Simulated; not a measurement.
# Dy4Cr2Sn4, a composed functional: a self-consistent calculation at fixed positions

Program: an electronic-structure code (development build), plane waves with its own PAW datasets. The cell is a known structure type with other elements put in, then strained and with its atoms displaced. It was generated, and needn't be a real material.

## Input

Lengths are in Å, energies in eV and positions fractional. Keys for the starting density, mixing and convergence are left out.

```yaml
crystal:
  lattice:
    - [7.541694, 0.015722, -0.010215]
    - [0.015722, 7.515157, 0.033002]
    - [-0.005837, 0.018859, 4.221944]
  atoms:
    - { symbol: Dy, position: [0.167349, 0.700516, 0.518742] }
    - { symbol: Dy, position: [0.338809, 0.208961, 0.483432] }
    - { symbol: Dy, position: [0.815896, 0.294162, 0.545091] }
    - { symbol: Dy, position: [0.681531, 0.824112, 0.544822] }
    - { symbol: Cr, position: [0.994763, 0.003546, 0.962037] }
    - { symbol: Cr, position: [0.508981, 0.487549, 0.015498] }
    - { symbol: Sn, position: [0.372204, 0.890271, 0.989646] }
    - { symbol: Sn, position: [0.132171, 0.405507, 0.977815] }
    - { symbol: Sn, position: [0.596302, 0.138138, 0.983605] }
    - { symbol: Sn, position: [0.897278, 0.64014, 0.058775] }
kpoints:
  mp_grid: { grid: [3, 3, 4], shift: [0.5, 0.0, 0.0] }
magnetization:
  spin_polarized: false
scf:
  occupations: { method: fermi_dirac, width: 0.0163 }
  lower_state_search: "off"
hamiltonian:
  pseudopotentials: { kind: paw }
  xc:
    exchange: { pbe: { weight: 1.0, kappa: 0.847, mu: 0.165 } }
    correlation: pbe
basis:
  ecutwfc: 420
```

## Result

- Free energy: -72765.2593 eV per cell, -7276.5259 eV per atom (its zero depends on the PAW datasets)
- Energy extrapolated to zero smearing: -72765.1577 eV per cell
- Valence electrons: 164
- k-points at the start of the run: 19
- Spin: not polarised

Electrons near each atom are the smooth valence density's integral over a sphere (radii in Å: Dy 1.40, Cr 1.40, Sn 1.40). The spheres may overlap, only waves up to 11 Å⁻¹ are summed, and the values aren't ionic charges.

| Atom | Electrons |
|---|---|
| Dy 1 | 18.01 |
| Dy 2 | 17.99 |
| Dy 3 | 17.94 |
| Dy 4 | 17.93 |
| Cr 5 | 12.89 |
| Cr 6 | 12.92 |
| Sn 7 | 12.55 |
| Sn 8 | 12.56 |
| Sn 9 | 12.69 |
| Sn 10 | 12.58 |

Long-wave Fourier components of the smooth valence density, as its integral over the cell times exp(-iG·r), in electrons:

| h k l | d, Å | Re | Im |
|---|---|---|---|
| 1 0 0 | 7.542 | -1.42 | -0.52 |
| 0 1 0 | 7.515 | 1.71 | -1.76 |
| 1 1 0 | 5.335 | -8.70 | 13.1 |
| 1 -1 0 | 5.312 | -11.7 | -5.73 |
| 0 0 1 | 4.222 | 2.43 | 9.89 |
| 2 0 0 | 3.771 | -7.01 | 0.00 |
| 0 2 0 | 3.757 | -22.4 | 4.35 |
| 0 1 1 | 3.695 | -0.96 | 6.05 |
| 1 0 -1 | 3.688 | 3.75 | -4.80 |
| 1 0 1 | 3.679 | -4.72 | -0.81 |
| 0 1 -1 | 3.667 | -2.92 | -5.04 |
| 2 1 0 | 3.376 | 18.2 | 3.42 |
| 1 2 0 | 3.369 | -5.75 | -7.40 |
| 2 -1 0 | 3.365 | -18.0 | 5.69 |

This state isn't known to be the ground state.
